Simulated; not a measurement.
# Sr2Au10, r2SCAN: a self-consistent calculation at fixed positions

Program: an electronic-structure code (development build), plane waves with its own PAW datasets. The cell is a slab in vacuum. It was generated, and needn't be a real material.

## Input

Lengths are in Å, energies in eV and positions fractional. Keys for the starting density, mixing and convergence are left out.

```yaml
crystal:
  lattice:
    - [4.621597, 0.0, 0.0]
    - [-0.254472, 5.643118, 0.0]
    - [0.0, 0.0, 26.07778503]
  atoms:
    - { symbol: Sr, position: [0.993315, 0.279967, 0.42146749] }
    - { symbol: Sr, position: [0.011139, 0.766205, 0.60897763] }
    - { symbol: Au, position: [0.013209, 0.767336, 0.48592883] }
    - { symbol: Au, position: [0.008815, 0.244481, 0.67405207] }
    - { symbol: Au, position: [0.003696, 0.78733, 0.35780842] }
    - { symbol: Au, position: [0.000584, 0.269535, 0.54731522] }
    - { symbol: Au, position: [0.498267, 0.541418, 0.32594793] }
    - { symbol: Au, position: [0.510686, 0.027395, 0.51795958] }
    - { symbol: Au, position: [0.497349, 0.044845, 0.32847857] }
    - { symbol: Au, position: [0.512418, 0.521584, 0.51649089] }
    - { symbol: Au, position: [0.496642, 0.77903, 0.42263521] }
    - { symbol: Au, position: [0.499963, 0.258131, 0.60905072] }
kpoints:
  mp_grid: { grid: [4, 3, 1], shift: [0.0, 0.0, 0.0] }
magnetization:
  spin_polarized: false
scf:
  occupations: { method: gaussian, width: 0.019 }
  lower_state_search: "off"
hamiltonian:
  pseudopotentials: { kind: paw }
  xc: r2scan
efield:
  axis: 3
  dipole_correction: true
basis:
  ecutwfc: 500
```

## Result

- Free energy: -138747.5623 eV per cell, -11562.2969 eV per atom (its zero depends on the PAW datasets)
- Energy extrapolated to zero smearing: -138747.5614 eV per cell
- Valence electrons: 210
- k-points at the start of the run: 7
- Spin: not polarised

Electrons near each atom are the smooth valence density's integral over a sphere (radii in Å: Sr 1.40, Au 1.40). The spheres may overlap, only waves up to 11 Å⁻¹ are summed, and the values aren't ionic charges.

| Atom | Electrons |
|---|---|
| Sr 1 | 7.96 |
| Sr 2 | 7.95 |
| Au 3 | 17.90 |
| Au 4 | 17.74 |
| Au 5 | 17.84 |
| Au 6 | 17.92 |
| Au 7 | 17.77 |
| Au 8 | 17.92 |
| Au 9 | 17.77 |
| Au 10 | 17.90 |
| Au 11 | 17.86 |
| Au 12 | 17.84 |

Long-wave Fourier components of the smooth valence density, as the integral over the cell of the density times exp(-iG·r), in electrons:

| h k l | d, Å | Re | Im |
|---|---|---|---|
| 0 0 1 | 26.078 | -160 | -18.7 |
| 0 0 2 | 13.039 | 55.2 | 14.2 |
| 0 0 3 | 8.693 | 16.4 | 11.4 |
| 0 0 4 | 6.519 | -12.6 | -33.6 |
| 0 1 0 | 5.643 | 5.47 | -1.80 |
| 0 1 1 | 5.516 | 38.8 | -6.68 |
| 0 1 -1 | 5.516 | -46.6 | 0.54 |
| 0 0 5 | 5.216 | -31.3 | 32.3 |
| 0 1 2 | 5.179 | -55.5 | 17.2 |
| 0 1 -2 | 5.179 | 55.8 | 5.49 |
| 0 1 3 | 4.733 | 40.2 | -17.9 |
| 0 1 -3 | 4.733 | -33.6 | -6.79 |
| 1 0 0 | 4.617 | -17.2 | -1.25 |
| 1 0 1 | 4.546 | 12.4 | 27.2 |

This state isn't known to be the ground state.
